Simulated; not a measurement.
# H6Tl2Be2, r2SCAN: a self-consistent calculation at fixed positions

Program: an electronic-structure code (development build), plane waves with its own PAW datasets. The cell is a known structure type with other elements put in, at an estimated volume. It was generated, and needn't be a real material.

## Input

Lengths are in Å, energies in eV and positions fractional. Keys for the starting density, mixing and convergence are left out.

```yaml
crystal:
  lattice:
    - [4.649643, 0.0, 0.0]
    - [0.0, 5.41502, 0.0]
    - [-2.207971, 0.0, 6.807568]
  atoms:
    - { symbol: H, position: [0.907, 0.25, 0.6392] }
    - { symbol: H, position: [0.093, 0.75, 0.3608] }
    - { symbol: Tl, position: [0.1822, 0.75, 0.769] }
    - { symbol: Tl, position: [0.8178, 0.25, 0.231] }
    - { symbol: H, position: [0.6969, 0.4513, 0.8276] }
    - { symbol: H, position: [0.3031, 0.9513, 0.1724] }
    - { symbol: H, position: [0.3031, 0.5487, 0.1724] }
    - { symbol: H, position: [0.6969, 0.0487, 0.8276] }
    - { symbol: Be, position: [0.761, 0.25, 0.7614] }
    - { symbol: Be, position: [0.239, 0.75, 0.2386] }
kpoints:
  mp_grid: { grid: [4, 4, 3], shift: [0.0, 0.5, 0.0] }
magnetization:
  spin_polarized: false
scf:
  occupations: { method: gaussian, width: 0.0157 }
  lower_state_search: "off"
hamiltonian:
  pseudopotentials: { kind: paw }
  xc: r2scan
basis:
  ecutwfc: 500
```

## Result

- Free energy: -23196.2434 eV per cell, -2319.6243 eV per atom (its zero depends on the PAW datasets)
- Energy extrapolated to zero smearing: -23196.2434 eV per cell
- Valence electrons: 36
- k-points at the start of the run: 14
- Spin: not polarised

Electrons near each atom are the smooth valence density's integral over a sphere (radii in Å: H 0.66, Tl 1.40, Be 1.31). The spheres may overlap, only waves up to 11 Å⁻¹ are summed, and the values aren't ionic charges.

| Atom | Electrons |
|---|---|
| H 1 | 0.75 |
| H 2 | 0.75 |
| Tl 3 | 11.10 |
| Tl 4 | 11.10 |
| H 5 | 0.75 |
| H 6 | 0.75 |
| H 7 | 0.75 |
| H 8 | 0.75 |
| Be 9 | 2.72 |
| Be 10 | 2.72 |

Long-wave Fourier components of the smooth valence density, as its integral over the cell times exp(-iG·r), in electrons:

| h k l | d, Å | Re | Im |
|---|---|---|---|
| 0 0 1 | 6.808 | 3.50 | 0.00 |
| 1 0 0 | 4.423 | 8.29 | 0.00 |
| 1 0 -1 | 4.377 | -11.5 | 0.00 |
| 0 1 1 | 4.238 | -13.7 | 0.00 |
| 0 1 -1 | 4.238 | 13.7 | 0.00 |
| 1 1 0 | 3.425 | 17.8 | 0.00 |
| 1 -1 0 | 3.425 | -17.8 | 0.00 |
| 1 1 -1 | 3.404 | 7.14 | 0.00 |
| 1 -1 -1 | 3.404 | -7.14 | 0.00 |
| 0 0 2 | 3.404 | -19.0 | 0.00 |
| 1 0 1 | 3.276 | 7.78 | 0.00 |
| 1 0 -2 | 3.220 | -7.02 | 0.00 |
| 0 1 2 | 2.882 | -3.70 | 0.00 |
| 0 1 -2 | 2.882 | 3.70 | 0.00 |

This state isn't known to be the ground state.
